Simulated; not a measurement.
# Cu2P2I2, a composed functional: a self-consistent calculation at fixed positions

Program: an electronic-structure code (development build), plane waves with its own PAW datasets. The cell is a known structure type with other elements put in, then strained and with its atoms displaced. It was generated, and needn't be a real material.

## Input

Lengths are in Å, energies in eV and positions fractional. Keys for the starting density, mixing and convergence are left out.

```yaml
crystal:
  lattice:
    - [4.523371, -0.002055, -0.008618]
    - [-0.002055, 4.552307, -0.102349]
    - [-0.013572, -0.161185, 6.999949]
  atoms:
    - { symbol: Cu, position: [0.00459, 0.993573, 0.008217] }
    - { symbol: Cu, position: [0.46188, 0.479029, 0.015329] }
    - { symbol: P, position: [0.504527, 0.999089, 0.670409] }
    - { symbol: P, position: [0.01668, 0.484368, 0.338398] }
    - { symbol: I, position: [0.491055, 0.002694, 0.259167] }
    - { symbol: I, position: [0.988533, 0.503333, 0.751548] }
kpoints:
  mp_grid: { grid: [2, 2, 2], shift: [0, 0, 0] }
magnetization:
  spin_polarized: false
scf:
  occupations: { method: fermi_dirac, width: 0.0813 }
hamiltonian:
  pseudopotentials: { kind: paw }
  xc:
    exchange: pbe
    correlation: pbe
    exx: { coeff: 0.161, omega: 0.23 }
basis:
  ecutwfc: 420
```

## Result

The hybrid ran on the mesh above. Its free energy and density were then corrected to a 4×4×3 mesh, by adding the change that a PBE run showed between the two meshes.

- Free energy: -29786.2733 eV per cell, -4964.3789 eV per atom (its zero depends on the PAW datasets)
- Valence electrons: 82
- k-points at the start of the run: 8
- Spin: not polarised

Electrons near each atom are the smooth valence density's integral over a sphere (radii in Å: Cu 1.40, P 1.39, I 1.40). The spheres may overlap, only waves up to 11 Å⁻¹ are summed, and the values aren't ionic charges.

| Atom | Electrons |
|---|---|
| Cu 1 | 18.13 |
| Cu 2 | 18.13 |
| P 3 | 3.93 |
| P 4 | 3.94 |
| I 5 | 14.94 |
| I 6 | 14.93 |

Long-wave Fourier components of the smooth valence density, as its integral over the cell times exp(-iG·r), in electrons:

| h k l | d, Å | Re | Im |
|---|---|---|---|
| 0 0 1 | 6.995 | 30.9 | -2.50 |
| 0 1 0 | 4.549 | 0.14 | -1.75 |
| 1 0 0 | 4.523 | 0.46 | -4.49 |
| 0 1 -1 | 3.895 | 0.34 | 17.5 |
| 1 0 -1 | 3.805 | 3.38 | -24.0 |
| 1 0 1 | 3.792 | -1.00 | 15.9 |
| 0 1 1 | 3.736 | -1.33 | -19.8 |
| 0 0 2 | 3.497 | 5.79 | -2.93 |
| 1 -1 0 | 3.209 | 4.96 | -0.73 |
| 1 1 0 | 3.206 | 3.96 | 4.73 |
| 1 1 -1 | 2.954 | 29.3 | 7.50 |
| 1 -1 1 | 2.950 | 31.3 | -1.83 |
| 1 -1 -1 | 2.885 | 29.8 | 2.53 |
| 1 1 1 | 2.877 | 30.1 | 3.26 |

This state isn't known to be the ground state.
